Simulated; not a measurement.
# Bi2Pd2S, a composed functional: a self-consistent calculation at fixed positions

Program: an electronic-structure code (development build), plane waves with its own PAW datasets. The cell is a known structure type with other elements put in, at an estimated volume. It was generated, and needn't be a real material.

## Input

Lengths are in Å, energies in eV and positions fractional. Keys for the starting density, mixing and convergence are left out.

```yaml
crystal:
  lattice:
    - [0.0, -1.989923, 3.344415]
    - [0.814763, -1.815478, -3.344415]
    - [9.294041, 0.0, 0.0]
  atoms:
    - { symbol: Bi, position: [0.608, 0.216, 0.176] }
    - { symbol: Bi, position: [0.392, 0.784, 0.824] }
    - { symbol: Pd, position: [0.212, 0.424, 0.364] }
    - { symbol: Pd, position: [0.788, 0.576, 0.636] }
    - { symbol: S, position: [0.0, 0.0, 0.0] }
kpoints:
  mp_grid: { grid: [5, 6, 2], shift: [0.5, 0.5, 0.0] }
magnetization:
  spin_polarized: false
scf:
  occupations: { method: fermi_dirac }
  lower_state_search: "off"
hamiltonian:
  pseudopotentials: { kind: paw }
  xc: { exchange: r2scan, correlation: pbe }
basis:
  ecutwfc: 500
```

## Result

- Free energy: -39693.8505 eV per cell, -7938.7701 eV per atom (its zero depends on the PAW datasets)
- Energy extrapolated to zero smearing: -39693.8193 eV per cell
- Valence electrons: 72
- k-points at the start of the run: 30
- Spin: not polarised

Electrons near each atom are the smooth valence density's integral over a sphere (radii in Å: Bi 1.40, Pd 1.40, S 1.32). The spheres may overlap, only waves up to 11 Å⁻¹ are summed, and the values aren't ionic charges.

| Atom | Electrons |
|---|---|
| Bi 1 | 12.79 |
| Bi 2 | 12.79 |
| Pd 3 | 17.15 |
| Pd 4 | 17.15 |
| S 5 | 5.47 |

Long-wave Fourier components of the smooth valence density, as its integral over the cell times exp(-iG·r), in electrons:

| h k l | d, Å | Re | Im |
|---|---|---|---|
| 0 0 1 | 9.018 | -4.67 | 0.00 |
| 0 0 2 | 4.509 | -13.1 | 0.00 |
| 0 1 1 | 3.344 | -4.55 | 0.00 |
| 1 0 0 | 3.344 | -4.56 | 0.00 |
| 1 -1 0 | 3.344 | -4.56 | 0.00 |
| 1 0 1 | 3.270 | -15.5 | 0.00 |
| 0 1 0 | 3.270 | -15.5 | 0.00 |
| 1 -1 -1 | 3.270 | -15.5 | 0.00 |
| 0 1 2 | 3.017 | 1.98 | 0.00 |
| 1 0 -1 | 3.017 | 1.95 | 0.00 |
| 1 -1 1 | 3.017 | 1.96 | 0.00 |
| 0 0 3 | 3.006 | 6.96 | 0.00 |
| 0 1 -1 | 2.861 | 37.7 | 0.00 |
| 1 0 2 | 2.861 | 37.7 | 0.00 |

This state isn't known to be the ground state.
